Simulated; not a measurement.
# CrF6Mg, r2SCAN with spin-orbit coupling: a self-consistent calculation at fixed positions

Program: an electronic-structure code (development build), plane waves with its own PAW datasets. The cell is strained, with displaced atoms. It was generated, and needn't be a real material.

## Input

Lengths are in Å, energies in eV and positions fractional. Keys for the starting density, mixing and convergence are left out.

```yaml
crystal:
  lattice:
    - [5.065944, -0.023782, 0.024408]
    - [-2.553568, 4.413787, 0.016398]
    - [0.034734, -2.906173, 4.322198]
  atoms:
    - { symbol: Cr, position: [0.01984, 0.998717, 0.984266], spin: 3, spin_axis: [0.00667, -0.55797, 0.82984] }
    - { symbol: F, position: [0.248284, 0.905599, 0.74716] }
    - { symbol: F, position: [0.821776, 0.06147, 0.77084] }
    - { symbol: F, position: [0.644235, 0.498945, 0.752291] }
    - { symbol: F, position: [0.827418, 0.121971, 0.235275] }
    - { symbol: F, position: [0.098322, 0.890107, 0.219166] }
    - { symbol: F, position: [0.357045, 0.478938, 0.210187] }
    - { symbol: Mg, position: [0.516834, 0.020264, 0.494029] }
kpoints:
  mp_grid: { grid: [4, 5, 4], shift: [0.5, 0.5, 0.0] }
magnetization:
  noncollinear: true
  spin_orbit: true
scf:
  occupations: { method: fermi_dirac, width: 0.0246 }
hamiltonian:
  pseudopotentials: { kind: paw_fr }
  xc: r2scan
basis:
  ecutwfc: 500
```

## Result

- Free energy: -10173.1830 eV per cell, -1271.6479 eV per atom (its zero depends on the PAW datasets)
- Energy extrapolated to zero smearing: -10173.1830 eV per cell
- Valence electrons: 66
- k-points at the start of the run: 80
- Spin: spinor wavefunctions
- Total spin moment of the cell: about (0.0, -1.1, 1.7) μB

Electrons near each atom are the smooth valence density's integral over a sphere (radii in Å: Cr 1.40, F 0.96, Mg 1.40). The spheres may overlap, only waves up to 11 Å⁻¹ are summed, and the values aren't ionic charges. The spin moments are the program's own, under a smooth weight round each atom that overlaps its neighbours', so an atom can show some of a neighbour's spin and they needn't add up to the total.

| Atom | Electrons | Spin moment (x, y, z), μB |
|---|---|---|
| Cr 1 | 16.37 | 0.01, -0.96, 1.44 |
| F 2 | 6.82 | 0.00, -0.10, 0.15 |
| F 3 | 6.82 | 0.00, -0.10, 0.14 |
| F 4 | 6.79 | 0.00, -0.07, 0.10 |
| F 5 | 6.85 | 0.00, -0.12, 0.18 |
| F 6 | 6.82 | 0.00, -0.12, 0.18 |
| F 7 | 6.78 | 0.00, -0.11, 0.16 |
| Mg 8 | 9.71 | 0.00, 0.00, 0.00 |

Long-wave Fourier components of the smooth valence density, as its integral over the cell times exp(-iG·r), in electrons:

| h k l | d, Å | Re | Im |
|---|---|---|---|
| 0 0 1 | 4.341 | 6.99 | 1.12 |
| 1 -1 0 | 4.173 | 7.97 | -1.21 |
| 1 0 0 | 4.164 | 5.74 | 0.86 |
| 0 1 -1 | 4.153 | 5.56 | -1.35 |
| 0 1 0 | 3.669 | 24.9 | -1.01 |
| 1 -1 1 | 3.654 | 27.0 | -1.96 |
| 1 0 -1 | 3.605 | 24.5 | 1.26 |
| 1 0 1 | 2.630 | 9.70 | -5.35 |
| 1 -1 -1 | 2.616 | 9.11 | 1.87 |
| 0 1 -2 | 2.601 | 7.35 | -3.94 |
| 1 -2 1 | 2.550 | 1.11 | 1.25 |
| 2 -1 0 | 2.533 | 1.06 | -1.24 |
| 1 1 -1 | 2.529 | 6.05 | 0.66 |
| 0 1 1 | 2.255 | -0.30 | 2.24 |

This state isn't known to be the ground state.
